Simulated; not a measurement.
# Er10Ge6, PBE: a self-consistent calculation at fixed positions

Program: an electronic-structure code (development build), plane waves with its own PAW datasets. The cell matches entry 1527420 of the Crystallography Open Database, at 1.032 times its volume per atom.

## Input

Lengths are in Å, energies in eV and positions fractional. Keys for the starting density, mixing and convergence are left out.

```yaml
crystal:
  lattice:
    - [4.219515, 7.308413, 0.0]
    - [-4.219515, 7.308413, 0.0]
    - [0.0, 0.0, 6.326746]
  atoms:
    - { symbol: Er, position: [0.3333, 0.3334, 0.0] }
    - { symbol: Er, position: [0.6666, 0.6667, 0.5] }
    - { symbol: Er, position: [0.6667, 0.6666, 0.0] }
    - { symbol: Er, position: [0.3334, 0.3333, 0.5] }
    - { symbol: Ge, position: [0.61, 0.39, 0.25] }
    - { symbol: Ge, position: [0.61, 0.0, 0.75] }
    - { symbol: Ge, position: [0.0, 0.61, 0.25] }
    - { symbol: Ge, position: [0.39, 0.61, 0.75] }
    - { symbol: Ge, position: [0.39, 0.0, 0.25] }
    - { symbol: Ge, position: [0.0, 0.39, 0.75] }
    - { symbol: Er, position: [0.24, 0.76, 0.25] }
    - { symbol: Er, position: [0.24, 0.0, 0.75] }
    - { symbol: Er, position: [0.0, 0.24, 0.25] }
    - { symbol: Er, position: [0.76, 0.24, 0.75] }
    - { symbol: Er, position: [0.76, 0.0, 0.25] }
    - { symbol: Er, position: [0.0, 0.76, 0.75] }
kpoints:
  mp_grid: { grid: [3, 3, 3], shift: [0.0, 0.0, 0.0] }
magnetization:
  spin_polarized: false
scf:
  occupations: { method: fermi_dirac }
  lower_state_search: "off"
hamiltonian:
  pseudopotentials: { kind: paw }
  xc: pbe
basis:
  ecutwfc: 420
```

## Result

- Free energy: -146641.6579 eV per cell, -9165.1036 eV per atom (its zero depends on the PAW datasets)
- Energy extrapolated to zero smearing: -146638.9596 eV per cell
- Valence electrons: 304
- k-points at the start of the run: 10
- Spin: not polarised

Electrons near each atom are the smooth valence density's integral over a sphere (radii in Å: Er 1.40, Ge 1.40). The spheres may overlap, only waves up to 11 Å⁻¹ are summed, and the values aren't ionic charges.

| Atom | Electrons |
|---|---|
| Er 1 | 20.09 |
| Er 2 | 20.09 |
| Er 3 | 20.09 |
| Er 4 | 20.09 |
| Ge 5 | 13.02 |
| Ge 6 | 13.02 |
| Ge 7 | 13.02 |
| Ge 8 | 13.02 |
| Ge 9 | 13.02 |
| Ge 10 | 13.02 |
| Er 11 | 19.99 |
| Er 12 | 19.99 |
| Er 13 | 19.99 |
| Er 14 | 19.99 |
| Er 15 | 19.99 |
| Er 16 | 19.99 |

Long-wave Fourier components of the smooth valence density, as its integral over the cell times exp(-iG·r), in electrons:

| h k l | d, Å | Re | Im |
|---|---|---|---|
| 1 0 0 | 7.308 | -9.11 | 0.00 |
| 0 1 0 | 7.308 | -9.11 | 0.00 |
| 1 1 0 | 7.308 | -9.08 | 0.00 |
| 1 -1 0 | 4.220 | 8.34 | 0.00 |
| 2 1 0 | 4.220 | 8.34 | 0.00 |
| 1 2 0 | 4.220 | 8.34 | 0.00 |
| 2 0 0 | 3.654 | -35.0 | 0.00 |
| 0 2 0 | 3.654 | -35.0 | 0.00 |
| 2 2 0 | 3.654 | -35.1 | 0.00 |
| 1 -1 1 | 3.510 | 11.7 | 0.00 |
| 1 -1 -1 | 3.510 | -11.7 | 0.00 |
| 2 1 1 | 3.510 | -11.7 | 0.00 |
| 2 1 -1 | 3.510 | 11.7 | 0.00 |
| 1 2 1 | 3.510 | 11.7 | 0.00 |

This state isn't known to be the ground state.
